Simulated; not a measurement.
# Ni3Y, a composed functional: a self-consistent calculation at fixed positions

Program: an electronic-structure code (development build), plane waves with its own PAW datasets. The cell is a known structure type with other elements put in, then strained and with its atoms displaced. It was generated, and needn't be a real material.

## Input

Lengths are in Å, energies in eV and positions fractional. Keys for the starting density, mixing and convergence are left out.

```yaml
crystal:
  lattice:
    - [3.919037, -0.145559, 0.121477]
    - [-0.145559, 3.779683, -0.077113]
    - [0.121477, -0.077113, 3.735657]
  atoms:
    - { symbol: Ni, position: [0.985552, 0.467115, 0.502811] }
    - { symbol: Ni, position: [0.505923, 0.987393, 0.51409] }
    - { symbol: Ni, position: [0.489411, 0.513448, 0.00282] }
    - { symbol: "Y", position: [0.010993, 0.011724, 0.011829] }
kpoints:
  mp_grid: { grid: [5, 5, 5], shift: [0.5, 0.0, 0.0] }
magnetization:
  spin_polarized: false
scf:
  occupations: { method: fermi_dirac }
  lower_state_search: "off"
hamiltonian:
  pseudopotentials: { kind: paw }
  xc: { exchange: rpbe, correlation: pbe }
basis:
  ecutwfc: 420
```

## Result

- Free energy: -21390.1508 eV per cell, -5347.5377 eV per atom (its zero depends on the PAW datasets)
- Energy extrapolated to zero smearing: -21390.0890 eV per cell
- Valence electrons: 65
- k-points at the start of the run: 63
- Spin: not polarised

Electrons near each atom are the smooth valence density's integral over a sphere (radii in Å: Ni 1.38, Y 1.40). The spheres may overlap, only waves up to 11 Å⁻¹ are summed, and the values aren't ionic charges.

| Atom | Electrons |
|---|---|
| Ni 1 | 17.76 |
| Ni 2 | 17.72 |
| Ni 3 | 17.72 |
| Y 4 | 9.37 |

Long-wave Fourier components of the smooth valence density, as its integral over the cell times exp(-iG·r), in electrons:

| h k l | d, Å | Re | Im |
|---|---|---|---|
| 1 0 0 | 3.905 | -8.28 | 0.45 |
| 0 1 0 | 3.770 | -7.98 | -1.13 |
| 0 0 1 | 3.728 | -8.25 | 0.82 |
| 1 -1 0 | 2.818 | -8.26 | 5.10 |
| 1 0 1 | 2.783 | -8.38 | -3.95 |
| 0 1 -1 | 2.702 | -8.35 | 1.59 |
| 1 0 -1 | 2.618 | -8.10 | -1.76 |
| 1 1 0 | 2.618 | -7.67 | -5.11 |
| 0 1 1 | 2.602 | -8.40 | 3.15 |
| 1 -1 1 | 2.330 | 38.5 | -2.66 |
| 1 -1 -1 | 2.174 | 36.6 | 0.72 |
| 1 1 1 | 2.157 | 36.0 | 1.46 |
| 1 1 -1 | 2.127 | 35.5 | 4.63 |
| 2 0 0 | 1.952 | 33.2 | 2.09 |

This state isn't known to be the ground state.
